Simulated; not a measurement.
# Ta4Se8Ga, r2SCAN: a self-consistent calculation at fixed positions

Program: an electronic-structure code (development build), plane waves with its own PAW datasets. The cell is a known structure type with other elements put in, at an estimated volume. It was generated, and needn't be a real material.

## Input

Lengths are in Å, energies in eV and positions fractional. Keys for the starting density, mixing and convergence are left out.

```yaml
crystal:
  lattice:
    - [0.0, 5.302309, 5.302309]
    - [5.302309, 0.0, 5.302309]
    - [5.302309, 5.302309, 0.0]
  atoms:
    - { symbol: Ta, position: [0.3969, 0.3969, 0.3969] }
    - { symbol: Ta, position: [0.8093, 0.3969, 0.3969] }
    - { symbol: Ta, position: [0.3969, 0.3969, 0.8093] }
    - { symbol: Ta, position: [0.3969, 0.8093, 0.3969] }
    - { symbol: Se, position: [0.6357, 0.6357, 0.6357] }
    - { symbol: Se, position: [0.0929, 0.6357, 0.6357] }
    - { symbol: Se, position: [0.6357, 0.6357, 0.0929] }
    - { symbol: Se, position: [0.6357, 0.0929, 0.6357] }
    - { symbol: Se, position: [0.1344, 0.1344, 0.1344] }
    - { symbol: Se, position: [0.5968, 0.1344, 0.1344] }
    - { symbol: Se, position: [0.1344, 0.1344, 0.5968] }
    - { symbol: Se, position: [0.1344, 0.5968, 0.1344] }
    - { symbol: Ga, position: [0.0, 0.0, 0.0] }
kpoints:
  mp_grid: { grid: [3, 3, 3], shift: [0.0, 0.0, 0.0] }
magnetization:
  spin_polarized: false
scf:
  occupations: { method: fermi_dirac, width: 0.116 }
  lower_state_search: "off"
hamiltonian:
  pseudopotentials: { kind: paw }
  xc: r2scan
basis:
  ecutwfc: 500
```

## Result

- Free energy: -87403.8675 eV per cell, -6723.3744 eV per atom (its zero depends on the PAW datasets)
- Energy extrapolated to zero smearing: -87403.7386 eV per cell
- Valence electrons: 193
- k-points at the start of the run: 4
- Spin: not polarised

Electrons near each atom are the smooth valence density's integral over a sphere (radii in Å: Ta 1.40, Se 1.40, Ga 1.40). The spheres may overlap, only waves up to 11 Å⁻¹ are summed, and the values aren't ionic charges.

| Atom | Electrons |
|---|---|
| Ta 1 | 11.07 |
| Ta 2 | 11.07 |
| Ta 3 | 11.07 |
| Ta 4 | 11.07 |
| Se 5 | 15.22 |
| Se 6 | 15.22 |
| Se 7 | 15.22 |
| Se 8 | 15.22 |
| Se 9 | 15.14 |
| Se 10 | 15.14 |
| Se 11 | 15.14 |
| Se 12 | 15.14 |
| Ga 13 | 12.01 |

Long-wave Fourier components of the smooth valence density, as its integral over the cell times exp(-iG·r), in electrons:

| h k l | d, Å | Re | Im |
|---|---|---|---|
| 0 0 1 | 6.123 | -9.82 | -8.83 |
| 0 1 0 | 6.123 | -9.82 | -8.83 |
| 1 0 0 | 6.123 | -9.82 | -8.83 |
| 1 1 1 | 6.123 | -9.82 | 8.83 |
| 0 1 1 | 5.302 | 8.33 | 0.00 |
| 1 0 1 | 5.302 | 8.33 | 0.00 |
| 1 1 0 | 5.302 | 8.33 | 0.00 |
| 0 1 -1 | 3.749 | 13.9 | 0.00 |
| 1 0 -1 | 3.749 | 13.9 | 0.00 |
| 1 1 2 | 3.749 | 13.9 | 0.00 |
| 1 2 1 | 3.749 | 13.9 | 0.00 |
| 1 -1 0 | 3.749 | 13.9 | 0.00 |
| 2 1 1 | 3.749 | 13.9 | 0.00 |
| 0 1 2 | 3.197 | 15.6 | -9.78 |

This state isn't known to be the ground state.
